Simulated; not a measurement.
# Pd2YbSi, a composed functional: a self-consistent calculation at fixed positions

Program: an electronic-structure code (development build), plane waves with its own PAW datasets. The cell is disordered. It was generated, and needn't be a real material.

## Input

Lengths are in Å, energies in eV and positions fractional. Keys for the starting density, mixing and convergence are left out.

```yaml
crystal:
  lattice:
    - [3.832221, 0.868117, 0.40252]
    - [0.203493, 3.790725, -0.426448]
    - [-0.308729, -0.362261, 4.386599]
  atoms:
    - { symbol: Pd, position: [0.052105, 0.752504, 0.603241] }
    - { symbol: Pd, position: [0.048403, 0.503091, 0.057028] }
    - { symbol: Yb, position: [0.488227, 0.076324, 0.357516] }
    - { symbol: Si, position: [0.5607, 0.664666, 0.816843] }
kpoints:
  mp_grid: { grid: [5, 5, 4], shift: [0.0, 0.0, 0.0] }
magnetization:
  spin_polarized: false
scf:
  occupations: { method: fermi_dirac }
  lower_state_search: standard
hamiltonian:
  pseudopotentials: { kind: paw }
  xc: { exchange: r2scan, correlation: pbe }
basis:
  ecutwfc: 500
```

## Result

- Free energy: -28412.7022 eV per cell, -7103.1755 eV per atom (its zero depends on the PAW datasets)
- Energy extrapolated to zero smearing: -28412.6373 eV per cell
- Valence electrons: 64
- k-points at the start of the run: 51
- Spin: not polarised

Electrons near each atom are the smooth valence density's integral over a sphere (radii in Å: Pd 1.40, Yb 1.40, Si 1.40). The spheres may overlap, only waves up to 11 Å⁻¹ are summed, and the values aren't ionic charges.

| Atom | Electrons |
|---|---|
| Pd 1 | 18.07 |
| Pd 2 | 17.87 |
| Yb 3 | 22.46 |
| Si 4 | 4.28 |

Long-wave Fourier components of the smooth valence density, as its integral over the cell times exp(-iG·r), in electrons:

| h k l | d, Å | Re | Im |
|---|---|---|---|
| 0 0 1 | 4.316 | -9.29 | -9.59 |
| 1 0 0 | 3.806 | 5.65 | -9.14 |
| 0 1 0 | 3.610 | 2.19 | 6.65 |
| 0 1 -1 | 3.104 | -6.78 | 3.77 |
| 1 1 0 | 3.058 | -22.4 | 20.3 |
| 1 0 1 | 2.959 | 11.2 | 15.2 |
| 1 0 -1 | 2.761 | 11.1 | -13.4 |
| 1 1 -1 | 2.649 | -3.86 | -25.3 |
| 0 1 1 | 2.524 | -29.3 | -10.1 |
| 1 1 1 | 2.365 | -2.31 | 7.22 |
| 1 -1 0 | 2.328 | -22.9 | -13.0 |
| 1 -1 1 | 2.219 | 1.67 | 23.2 |
| 0 0 2 | 2.158 | 5.65 | -0.79 |
| 0 1 -2 | 2.049 | -21.2 | -12.1 |

This state isn't known to be the ground state.
